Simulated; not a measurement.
# F5Rb2KCr, a composed functional: a self-consistent calculation at fixed positions

Program: an electronic-structure code (development build), plane waves with its own PAW datasets. The cell is a crystal's, with a point defect. It was generated, and needn't be a real material.

## Input

Lengths are in Å, energies in eV and positions fractional. Keys for the starting density, mixing and convergence are left out.

```yaml
crystal:
  lattice:
    - [0.055069, 4.433373, 4.387529]
    - [4.362043, -0.011618, 4.454216]
    - [4.360514, 4.498531, -0.01009]
  atoms:
    - { symbol: F, position: [0.746216, 0.246577, 0.241316] }
    - { symbol: F, position: [0.215608, 0.784086, 0.213218] }
    - { symbol: F, position: [0.211779, 0.798419, 0.784594] }
    - { symbol: F, position: [0.78827, 0.214973, 0.805239] }
    - { symbol: F, position: [0.225424, 0.230989, 0.759916] }
    - { symbol: Rb, position: [0.255557, 0.274877, 0.24111] }
    - { symbol: Rb, position: [0.750766, 0.744579, 0.782689] }
    - { symbol: K, position: [0.536346, 0.475024, 0.469117] }
    - { symbol: Cr, position: [0.967702, 0.036764, 0.993253] }
kpoints:
  mp_grid: { grid: [4, 4, 4], shift: [0.5, 0.5, 0.5] }
magnetization:
  spin_polarized: false
scf:
  occupations: { method: fermi_dirac, width: 0.013 }
  lower_state_search: "off"
hamiltonian:
  pseudopotentials: { kind: paw }
  xc: { exchange: b88, correlation: pbe }
basis:
  ecutwfc: 420
```

## Result

- Free energy: -15540.1126 eV per cell, -1726.6792 eV per atom (its zero depends on the PAW datasets)
- Energy extrapolated to zero smearing: -15540.0997 eV per cell
- Valence electrons: 76
- k-points at the start of the run: 32
- Spin: not polarised

Electrons near each atom are the smooth valence density's integral over a sphere (radii in Å: F 0.96, Rb 1.40, K 1.40, Cr 1.40). The spheres may overlap, only waves up to 11 Å⁻¹ are summed, and the values aren't ionic charges.

| Atom | Electrons |
|---|---|
| F 1 | 6.77 |
| F 2 | 6.69 |
| F 3 | 6.71 |
| F 4 | 6.83 |
| F 5 | 6.71 |
| Rb 6 | 7.46 |
| Rb 7 | 7.46 |
| K 8 | 8.14 |
| Cr 9 | 14.54 |

Long-wave Fourier components of the smooth valence density, as its integral over the cell times exp(-iG·r), in electrons:

| h k l | d, Å | Re | Im |
|---|---|---|---|
| 0 1 0 | 5.121 | 8.96 | -10.3 |
| 0 0 1 | 5.118 | 12.4 | 5.09 |
| 1 1 1 | 5.105 | 12.3 | -7.64 |
| 1 0 0 | 5.020 | 9.85 | -2.54 |
| 1 0 1 | 4.471 | 13.8 | 5.58 |
| 1 1 0 | 4.425 | 25.2 | -1.69 |
| 0 1 1 | 4.333 | 12.5 | 4.12 |
| 0 1 -1 | 3.173 | 19.1 | -4.91 |
| 1 1 2 | 3.131 | 8.82 | 3.96 |
| 2 1 1 | 3.118 | 19.4 | -0.75 |
| 1 2 1 | 3.116 | 18.4 | -2.54 |
| 1 -1 0 | 3.093 | 7.24 | -0.24 |
| 1 0 -1 | 3.076 | 17.6 | -3.07 |
| 1 0 2 | 2.705 | -3.87 | 8.15 |

This state isn't known to be the ground state.
